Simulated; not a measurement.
# Na2O2Hg, a composed functional: a self-consistent calculation at fixed positions

Program: an electronic-structure code (development build), plane waves with its own PAW datasets. The cell matches entry 1537427 of the Crystallography Open Database, at 0.993 times its volume per atom.

## Input

Lengths are in Å, energies in eV and positions fractional. Keys for the starting density, mixing and convergence are left out.

```yaml
crystal:
  lattice:
    - [0.0, 3.412249, 0.0]
    - [3.412249, 0.0, 0.0]
    - [1.706124, 1.706124, -6.644906]
  atoms:
    - { symbol: Na, position: [0.325, 0.325, 0.35] }
    - { symbol: Na, position: [0.675, 0.675, 0.65] }
    - { symbol: O, position: [0.147, 0.147, 0.706] }
    - { symbol: O, position: [0.853, 0.853, 0.294] }
    - { symbol: Hg, position: [0.0, 0.0, 0.0] }
kpoints:
  mp_grid: { grid: [3, 3, 2], shift: [0, 0, 0] }
magnetization:
  spin_polarized: false
scf:
  occupations: { method: fermi_dirac }
hamiltonian:
  pseudopotentials: { kind: paw }
  xc:
    exchange: pbe
    correlation: pbe
    exx: [{ coeff: 0.236, omega: 0.454 }, { coeff: 0.089 }]
basis:
  ecutwfc: 420
```

## Result

The hybrid ran on the mesh above. Its free energy and density were then corrected to a 5×5×3 mesh, by adding the change that a PBE run showed between the two meshes.

- Free energy: -17923.2163 eV per cell, -3584.6433 eV per atom (its zero depends on the PAW datasets)
- Valence electrons: 50
- k-points at the start of the run: 8
- Spin: not polarised

Electrons near each atom are the smooth valence density's integral over a sphere (radii in Å: Na 1.40, O 0.95, Hg 1.40). The spheres may overlap, only waves up to 11 Å⁻¹ are summed, and the values aren't ionic charges.

| Atom | Electrons |
|---|---|
| Na 1 | 8.38 |
| Na 2 | 8.38 |
| O 3 | 5.66 |
| O 4 | 5.66 |
| Hg 5 | 18.94 |

Long-wave Fourier components of the smooth valence density, as its integral over the cell times exp(-iG·r), in electrons:

| h k l | d, Å | Re | Im |
|---|---|---|---|
| 0 0 1 | 6.645 | 4.93 | 0.00 |
| 0 0 2 | 3.322 | 0.76 | 0.00 |
| 0 1 0 | 3.305 | 12.9 | 0.00 |
| 1 0 0 | 3.305 | 12.9 | 0.00 |
| 0 1 1 | 3.305 | 12.9 | 0.00 |
| 1 0 1 | 3.305 | 12.9 | 0.00 |
| 0 1 2 | 2.703 | 16.1 | 0.00 |
| 0 1 -1 | 2.703 | 16.1 | 0.00 |
| 1 0 2 | 2.703 | 16.1 | 0.00 |
| 1 0 -1 | 2.703 | 16.1 | 0.00 |
| 1 -1 0 | 2.413 | 29.5 | 0.00 |
| 1 1 1 | 2.413 | 29.5 | 0.00 |
| 1 1 0 | 2.268 | 0.50 | 0.00 |
| 1 -1 1 | 2.268 | 0.50 | 0.00 |

This state isn't known to be the ground state.
